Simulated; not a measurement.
# K2Se4Nb2, PBE +U: a self-consistent calculation at fixed positions

Program: an electronic-structure code (development build), plane waves with its own PAW datasets. The cell matches entry 1538427 of the Crystallography Open Database, at 0.972 times its volume per atom.

## Input

Lengths are in Å, energies in eV and positions fractional. Keys for the starting density, mixing and convergence are left out.

```yaml
crystal:
  lattice:
    - [3.447306, 0.0, 0.0]
    - [-1.723653, 2.985456, 0.0]
    - [0.0, 0.0, 16.879914]
  atoms:
    - { symbol: K, position: [0.0, 0.0, 0.0] }
    - { symbol: K, position: [0.0, 0.0, 0.5] }
    - { symbol: Se, position: [0.3333, 0.6667, 0.152] }
    - { symbol: Se, position: [0.6666, 0.3333, 0.652] }
    - { symbol: Se, position: [0.3333, 0.6667, 0.348] }
    - { symbol: Se, position: [0.6667, 0.3334, 0.848] }
    - { symbol: Nb, position: [0.0, 0.0, 0.25], spin: 1, spin_axis: [0.12894, 0.98655, 0.10042] }
    - { symbol: Nb, position: [0.0, 0.0, 0.75], spin: 1, spin_axis: [-0.2786, 0.69836, 0.6593] }
kpoints:
  mp_grid: { grid: [6, 6, 1], shift: [0.0, 0.0, 0.0] }
magnetization:
  noncollinear: true
  spin_orbit: false
scf:
  occupations: { method: fermi_dirac }
hamiltonian:
  pseudopotentials: { kind: paw }
  xc: pbe
  hubbard:
    projectors: all-electron-ortho-atomic
    sites: [{ species: Nb, l: d, u_eff: 2.45 }]
basis:
  ecutwfc: 420
```

## Result

- Free energy: -34058.0946 eV per cell, -4257.2618 eV per atom (its zero depends on the PAW datasets)
- Energy extrapolated to zero smearing: -34058.0902 eV per cell
- Valence electrons: 108
- k-points at the start of the run: 36
- Spin: spinor wavefunctions, with every site's spin moment under 0.01 μB

Electrons near each atom are the smooth valence density's integral over a sphere (radii in Å: K 1.40, Se 1.40, Nb 1.40). The spheres may overlap, only waves up to 11 Å⁻¹ are summed, and the values aren't ionic charges.

| Atom | Electrons |
|---|---|
| K 1 | 7.91 |
| K 2 | 7.91 |
| Se 3 | 15.27 |
| Se 4 | 15.27 |
| Se 5 | 15.27 |
| Se 6 | 15.27 |
| Nb 7 | 11.48 |
| Nb 8 | 11.48 |

Eigenvalues of the Hubbard occupation matrices (spin and orbital together):

- Nb 7 4d: 0.37 0.37 0.37 0.37 0.45 0.45 0.45 0.45 0.55 0.55
- Nb 8 4d: 0.37 0.37 0.37 0.37 0.45 0.45 0.45 0.45 0.55 0.55

Long-wave Fourier components of the smooth valence density, as its integral over the cell times exp(-iG·r), in electrons:

| h k l | d, Å | Re | Im |
|---|---|---|---|
| 0 0 2 | 8.440 | -27.7 | 0.00 |
| 0 0 4 | 4.220 | -9.86 | 0.00 |
| 0 1 0 | 2.986 | 1.78 | 0.00 |
| 1 0 0 | 2.986 | 1.78 | 0.00 |
| 1 -1 0 | 2.986 | 1.78 | -0.01 |
| 0 1 1 | 2.940 | 30.4 | 0.00 |
| 0 1 -1 | 2.940 | -30.4 | 0.01 |
| 1 0 1 | 2.940 | -30.4 | 0.00 |
| 1 0 -1 | 2.940 | 30.4 | 0.01 |
| 1 -1 1 | 2.940 | 30.4 | 0.01 |
| 1 -1 -1 | 2.940 | -30.4 | -0.01 |
| 0 1 2 | 2.815 | 3.92 | -0.01 |
| 0 1 -2 | 2.815 | 3.92 | 0.00 |
| 1 0 2 | 2.815 | 3.92 | 0.01 |

This state isn't known to be the ground state.
